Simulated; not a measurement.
# Si2DyPt3, r2SCAN: a self-consistent calculation at fixed positions

Program: an electronic-structure code (development build), plane waves with its own PAW datasets. The cell is a known structure type with other elements put in, then strained and with its atoms displaced. It was generated, and needn't be a real material.

## Input

Lengths are in Å, energies in eV and positions fractional. Keys for the starting density, mixing and convergence are left out.

```yaml
crystal:
  lattice:
    - [5.562048, -0.043598, -0.100182]
    - [-2.818781, 4.875792, 0.117517]
    - [-0.064663, 0.050254, 3.639624]
  atoms:
    - { symbol: Si, position: [0.34765, 0.690999, 0.046504] }
    - { symbol: Si, position: [0.659015, 0.335064, 0.00854] }
    - { symbol: Dy, position: [0.021683, 0.038303, 0.985327] }
    - { symbol: Pt, position: [0.502603, 0.024308, 0.52295] }
    - { symbol: Pt, position: [0.480602, 0.490391, 0.534804] }
    - { symbol: Pt, position: [0.98413, 0.495712, 0.513426] }
kpoints:
  mp_grid: { grid: [4, 4, 5], shift: [0.5, 0.0, 0.5] }
magnetization:
  spin_polarized: true
scf:
  occupations: { method: fermi_dirac, width: 0.087 }
hamiltonian:
  pseudopotentials: { kind: paw }
  xc: r2scan
basis:
  ecutwfc: 500
```

## Result

- Free energy: -49511.7086 eV per cell, -8251.9514 eV per atom (its zero depends on the PAW datasets)
- Energy extrapolated to zero smearing: -49511.6460 eV per cell
- Valence electrons: 82
- k-points at the start of the run: 40
- Spin: collinear
- Total spin moment of the cell: about 4.7 μB

Electrons near each atom are the smooth valence density's integral over a sphere (radii in Å: Si 1.40, Dy 1.40, Pt 1.40). The spheres may overlap, only waves up to 11 Å⁻¹ are summed, and the values aren't ionic charges. The spin moments are the program's own, from other spheres that don't overlap.

| Atom | Electrons | Spin moment, μB |
|---|---|---|
| Si 1 | 3.95 | 0.00 |
| Si 2 | 4.27 | 0.00 |
| Dy 3 | 17.76 | 4.63 |
| Pt 4 | 17.47 | 0.00 |
| Pt 5 | 17.41 | 0.01 |
| Pt 6 | 17.37 | 0.01 |

Long-wave Fourier components of the smooth valence density, as its integral over the cell times exp(-iG·r), in electrons:

| h k l | d, Å | Re | Im |
|---|---|---|---|
| 1 -1 0 | 4.855 | -0.88 | -0.62 |
| 0 1 0 | 4.852 | -1.25 | -7.24 |
| 1 0 0 | 4.793 | -1.31 | -2.24 |
| 0 0 1 | 3.637 | -20.1 | 6.39 |
| 1 -1 -1 | 2.975 | 21.9 | 1.51 |
| 0 1 1 | 2.949 | 22.7 | -0.84 |
| 1 0 -1 | 2.921 | 21.2 | 0.02 |
| 1 0 1 | 2.874 | 21.2 | -3.15 |
| 0 1 -1 | 2.873 | 20.4 | 0.02 |
| 1 -1 1 | 2.850 | 21.7 | 3.90 |
| 1 -2 0 | 2.814 | 3.01 | 1.84 |
| 2 -1 0 | 2.780 | 3.49 | -2.74 |
| 1 1 0 | 2.778 | 2.45 | -2.31 |
| 2 -2 0 | 2.427 | 35.1 | 6.78 |

This state isn't known to be the ground state. An open f shell has many self-consistent states, and a run often ends in a higher one.
